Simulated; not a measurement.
# Pb4Mg4Ba2, PBE: a self-consistent calculation at fixed positions

Program: an electronic-structure code (development build), plane waves with its own PAW datasets. The cell is disordered. It was generated, and needn't be a real material.

## Input

Lengths are in Å, energies in eV and positions fractional. Keys for the starting density, mixing and convergence are left out.

```yaml
crystal:
  lattice:
    - [6.074367, 0.43998, 0.801919]
    - [1.470033, 7.510581, 1.277731]
    - [1.182199, -1.83868, 7.572127]
  atoms:
    - { symbol: Pb, position: [0.627831, 0.186301, 0.696238] }
    - { symbol: Pb, position: [0.518868, 0.519165, 0.484775] }
    - { symbol: Mg, position: [0.726599, 0.775198, 0.651482] }
    - { symbol: Mg, position: [0.738843, 0.148093, 0.22076] }
    - { symbol: Mg, position: [0.149818, 0.823853, 0.383998] }
    - { symbol: Mg, position: [0.902373, 0.387611, 0.954331] }
    - { symbol: Ba, position: [0.126062, 0.296371, 0.401427] }
    - { symbol: Ba, position: [0.322643, 0.612512, 0.95194] }
    - { symbol: Pb, position: [0.679446, 0.770834, 0.217523] }
    - { symbol: Pb, position: [0.198735, 0.996136, 0.723641] }
kpoints:
  mp_grid: { grid: [3, 3, 3], shift: [0.5, 0.5, 0.5] }
magnetization:
  spin_polarized: false
scf:
  occupations: { method: fermi_dirac }
  lower_state_search: "off"
hamiltonian:
  pseudopotentials: { kind: paw }
  xc: pbe
basis:
  ecutwfc: 420
```

## Result

- Free energy: -67220.1682 eV per cell, -6722.0168 eV per atom (its zero depends on the PAW datasets)
- Energy extrapolated to zero smearing: -67220.0628 eV per cell
- Valence electrons: 116
- k-points at the start of the run: 14
- Spin: not polarised

Electrons near each atom are the smooth valence density's integral over a sphere (radii in Å: Pb 1.40, Mg 1.40, Ba 1.40). The spheres may overlap, only waves up to 11 Å⁻¹ are summed, and the values aren't ionic charges.

| Atom | Electrons |
|---|---|
| Pb 1 | 12.01 |
| Pb 2 | 12.11 |
| Mg 3 | 8.80 |
| Mg 4 | 8.79 |
| Mg 5 | 8.84 |
| Mg 6 | 8.78 |
| Ba 7 | 7.38 |
| Ba 8 | 7.38 |
| Pb 9 | 12.03 |
| Pb 10 | 12.03 |

Long-wave Fourier components of the smooth valence density, as its integral over the cell times exp(-iG·r), in electrons:

| h k l | d, Å | Re | Im |
|---|---|---|---|
| 0 0 1 | 7.562 | -16.7 | 3.33 |
| 0 1 0 | 7.400 | 2.22 | 4.19 |
| 1 0 0 | 5.666 | -8.41 | 13.2 |
| 0 1 -1 | 5.635 | -12.9 | -9.65 |
| 1 1 0 | 5.332 | 13.0 | -8.09 |
| 1 0 1 | 5.300 | 16.5 | 1.07 |
| 0 1 1 | 4.999 | 4.12 | 1.81 |
| 1 1 1 | 4.773 | -3.39 | -0.89 |
| 1 1 -1 | 4.035 | -10.2 | -4.14 |
| 1 0 -1 | 4.027 | 2.26 | 7.34 |
| 1 -1 0 | 3.963 | 2.00 | 2.34 |
| 1 -1 1 | 3.958 | -3.24 | 6.71 |
| 0 0 2 | 3.781 | -12.0 | -1.52 |
| 0 2 0 | 3.700 | -13.3 | 0.85 |

This state isn't known to be the ground state.
